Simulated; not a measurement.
# Bi2O4Br2Sr2, LDA with spin-orbit coupling: a self-consistent calculation at fixed positions

Program: an electronic-structure code (development build), plane waves with its own PAW datasets. The cell is strained, with displaced atoms. It was generated, and needn't be a real material.

## Input

Lengths are in Å, energies in eV and positions fractional. Keys for the starting density, mixing and convergence are left out.

```yaml
crystal:
  lattice:
    - [5.767378, -0.008901, -0.008098]
    - [2.893585, -6.460667, -0.129628]
    - [0.007927, -0.110572, -5.566009]
  atoms:
    - { symbol: Bi, position: [0.081241, 0.842265, 0.751856] }
    - { symbol: Bi, position: [0.916352, 0.16345, 0.241402] }
    - { symbol: O, position: [0.247105, 0.994805, 0.990245] }
    - { symbol: O, position: [0.747757, 0.001185, 0.495138] }
    - { symbol: O, position: [0.751515, 0.002959, 0.005055] }
    - { symbol: O, position: [0.248068, 0.003846, 0.500948] }
    - { symbol: Br, position: [0.739246, 0.509504, 0.74359] }
    - { symbol: Br, position: [0.24768, 0.489878, 0.248833] }
    - { symbol: Sr, position: [0.391511, 0.214063, 0.746138] }
    - { symbol: Sr, position: [0.614148, 0.782606, 0.251616] }
kpoints:
  mp_grid: { grid: [4, 3, 3], shift: [0.5, 0.5, 0.5] }
magnetization:
  noncollinear: true
  spin_orbit: true
scf:
  occupations: { method: fermi_dirac, width: 0.0111 }
hamiltonian:
  pseudopotentials: { kind: paw_fr }
  xc: lda
basis:
  ecutwfc: 420
```

## Result

- Free energy: -38759.6391 eV per cell, -3875.9639 eV per atom (its zero depends on the PAW datasets)
- Energy extrapolated to zero smearing: -38759.6391 eV per cell
- Valence electrons: 88
- k-points at the start of the run: 18
- Spin: spinor wavefunctions, with every site's spin moment under 0.01 μB

Electrons near each atom are the smooth valence density's integral over a sphere (radii in Å: Bi 1.40, O 0.95, Br 1.40, Sr 1.40). The spheres may overlap, only waves up to 11 Å⁻¹ are summed, and the values aren't ionic charges.

| Atom | Electrons |
|---|---|
| Bi 1 | 12.82 |
| Bi 2 | 12.79 |
| O 3 | 5.62 |
| O 4 | 5.61 |
| O 5 | 5.62 |
| O 6 | 5.61 |
| Br 7 | 6.06 |
| Br 8 | 6.06 |
| Sr 9 | 8.12 |
| Sr 10 | 8.10 |

Long-wave Fourier components of the smooth valence density, as the integral over the cell of the density times exp(-iG·r), in electrons:

| h k l | d, Å | Re | Im |
|---|---|---|---|
| 0 1 0 | 6.452 | 28.2 | -0.33 |
| 0 0 1 | 5.563 | 0.32 | 0.04 |
| 1 1 0 | 5.271 | 8.81 | -0.12 |
| 1 0 0 | 5.260 | 8.81 | 0.34 |
| 0 1 1 | 4.298 | -5.21 | 0.42 |
| 0 1 -1 | 4.134 | 6.00 | -0.53 |
| 1 1 1 | 3.862 | -6.35 | 0.49 |
| 1 0 -1 | 3.848 | -8.87 | 0.46 |
| 1 0 1 | 3.796 | 10.6 | -0.31 |
| 1 1 -1 | 3.791 | 8.76 | -0.57 |
| 1 2 0 | 3.453 | 6.81 | 0.04 |
| 1 -1 0 | 3.443 | 6.17 | -0.11 |
| 0 2 0 | 3.226 | 8.66 | -0.07 |
| 1 2 1 | 2.978 | -28.3 | -0.34 |

This state isn't known to be the ground state.
